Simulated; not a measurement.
# Cu2O2, PBE +U: a self-consistent calculation at fixed positions

Program: an electronic-structure code (development build), plane waves with its own PAW datasets. The cell is a slab in vacuum. It was generated, and needn't be a real material.

## Input

Lengths are in Å, energies in eV and positions fractional. Keys for the starting density, mixing and convergence are left out.

```yaml
crystal:
  lattice:
    - [2.748672, 0.0, 0.0]
    - [0.632393, 2.744061, 0.0]
    - [0.0, 0.0, 20.76578544]
  atoms:
    - { symbol: Cu, position: [0.596692, 0.077468, 0.53011288], spin: 1.0 }
    - { symbol: Cu, position: [0.007812, 0.536412, 0.40932716], spin: 1.0 }
    - { symbol: O, position: [0.509175, 0.584282, 0.46868854], spin: 0.0 }
    - { symbol: O, position: [0.668976, 0.573785, 0.59067284], spin: 0.0 }
kpoints:
  mp_grid: { grid: [7, 7, 1], shift: [0.5, 0.0, 0.0] }
magnetization:
  spin_polarized: true
scf:
  occupations: { method: fermi_dirac, width: 0.0159 }
hamiltonian:
  pseudopotentials: { kind: paw }
  xc: pbe
  hubbard:
    projectors: all-electron-ortho-atomic
    sites: [{ species: Cu, l: d, u_eff: 2.43 }]
efield:
  axis: 3
  dipole_correction: true
basis:
  ecutwfc: 420
```

## Result

- Free energy: -14378.8701 eV per cell, -3594.7175 eV per atom (its zero depends on the PAW datasets)
- Energy extrapolated to zero smearing: -14378.8693 eV per cell
- Valence electrons: 50
- k-points at the start of the run: 25
- Spin: collinear
- Total spin moment of the cell: about -0.1 μB

Electrons near each atom are the smooth valence density's integral over a sphere (radii in Å: Cu 1.40, O 0.95). The spheres may overlap, only waves up to 11 Å⁻¹ are summed, and the values aren't ionic charges. The spin moments are the program's own, from other spheres that don't overlap.

| Atom | Electrons | Spin moment, μB |
|---|---|---|
| Cu 1 | 19.34 | -0.01 |
| Cu 2 | 18.93 | 0.11 |
| O 3 | 5.72 | 0.09 |
| O 4 | 5.40 | -0.30 |

Long-wave Fourier components of the smooth valence density, as its integral over the cell times exp(-iG·r), in electrons:

| h k l | d, Å | Re | Im |
|---|---|---|---|
| 0 0 1 | 20.766 | -45.3 | -4.54 |
| 0 0 2 | 10.383 | 32.7 | 6.86 |
| 0 0 3 | 6.922 | -16.4 | -5.68 |
| 0 0 4 | 5.191 | 1.54 | 1.09 |
| 0 0 5 | 4.153 | 8.14 | 5.57 |
| 0 0 6 | 3.461 | -11.1 | -12.3 |
| 0 0 7 | 2.966 | 8.10 | 17.2 |
| 0 1 0 | 2.744 | -8.55 | 0.61 |
| 0 1 1 | 2.720 | 8.27 | 8.40 |
| 0 1 -1 | 2.720 | 3.61 | -8.18 |
| 1 0 0 | 2.679 | -3.44 | 10.8 |
| 1 0 1 | 2.656 | 1.39 | -19.9 |
| 1 0 -1 | 2.656 | 8.60 | -0.47 |
| 0 1 2 | 2.653 | -3.44 | -16.6 |

This state isn't known to be the ground state.
